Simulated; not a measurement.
# Ca2Ni2N2, HSE06: a self-consistent calculation at fixed positions

Program: an electronic-structure code (development build), plane waves with its own PAW datasets. The cell is strained, with displaced atoms. It was generated, and needn't be a real material.

## Input

Lengths are in Å, energies in eV and positions fractional. Keys for the starting density, mixing and convergence are left out.

```yaml
crystal:
  lattice:
    - [3.559129, -0.013493, 0.037301]
    - [-0.013493, 3.534722, 0.017695]
    - [0.073017, 0.034637, 6.913628]
  atoms:
    - { symbol: Ca, position: [0.996203, 0.009368, 0.250776], spin: 0.0 }
    - { symbol: Ca, position: [0.986657, 0.979866, 0.745054], spin: 0.0 }
    - { symbol: Ni, position: [0.496329, 0.51631, 0.999925], spin: 2.0 }
    - { symbol: Ni, position: [0.483132, 0.503425, 0.50145], spin: 2.0 }
    - { symbol: "N", position: [0.005808, 0.49813, 0.997767], spin: 0.0 }
    - { symbol: "N", position: [0.509606, 0.008046, 0.499553], spin: 0.0 }
kpoints:
  mp_grid: { grid: [5, 5, 3], shift: [0, 0, 0] }
magnetization:
  spin_polarized: true
scf:
  occupations: { method: fermi_dirac, width: 0.0594 }
hamiltonian:
  pseudopotentials: { kind: paw }
  xc: hse06
basis:
  ecutwfc: 420
```

## Result

- Free energy: -16082.1479 eV per cell, -2680.3580 eV per atom (its zero depends on the PAW datasets)
- Energy extrapolated to zero smearing: -16082.1444 eV per cell
- Valence electrons: 66
- k-points at the start of the run: 38
- Spin: collinear
- Total spin moment of the cell: about 2.0 μB

Electrons near each atom are the smooth valence density's integral over a sphere (radii in Å: Ca 1.40, Ni 1.38, N 1.02). The spheres may overlap, only waves up to 11 Å⁻¹ are summed, and the values aren't ionic charges. The spin moments are the program's own, from other spheres that don't overlap.

| Atom | Electrons | Spin moment, μB |
|---|---|---|
| Ca 1 | 8.60 | -0.01 |
| Ca 2 | 8.60 | -0.01 |
| Ni 3 | 18.43 | 0.81 |
| Ni 4 | 18.50 | 0.78 |
| N 5 | 5.03 | 0.24 |
| N 6 | 5.06 | 0.24 |

Long-wave Fourier components of the smooth valence density, as its integral over the cell times exp(-iG·r), in electrons:

| h k l | d, Å | Re | Im |
|---|---|---|---|
| 0 0 1 | 6.912 | -0.31 | 0.21 |
| 1 0 0 | 3.558 | -16.4 | -1.12 |
| 0 1 0 | 3.534 | -16.4 | 2.01 |
| 0 0 2 | 3.456 | 24.1 | -0.46 |
| 1 0 1 | 3.191 | 6.65 | 0.70 |
| 0 1 1 | 3.160 | -8.45 | 1.02 |
| 1 0 -1 | 3.137 | 7.23 | 0.87 |
| 0 1 -1 | 3.134 | -6.22 | 1.48 |
| 1 -1 0 | 2.518 | 28.4 | 3.51 |
| 1 0 2 | 2.506 | -34.0 | -2.00 |
| 1 1 0 | 2.498 | 28.3 | 1.28 |
| 0 1 2 | 2.484 | -33.7 | 0.93 |
| 0 1 -2 | 2.459 | -33.5 | 1.11 |
| 1 0 -2 | 2.454 | -33.5 | -2.03 |

This state isn't known to be the ground state.
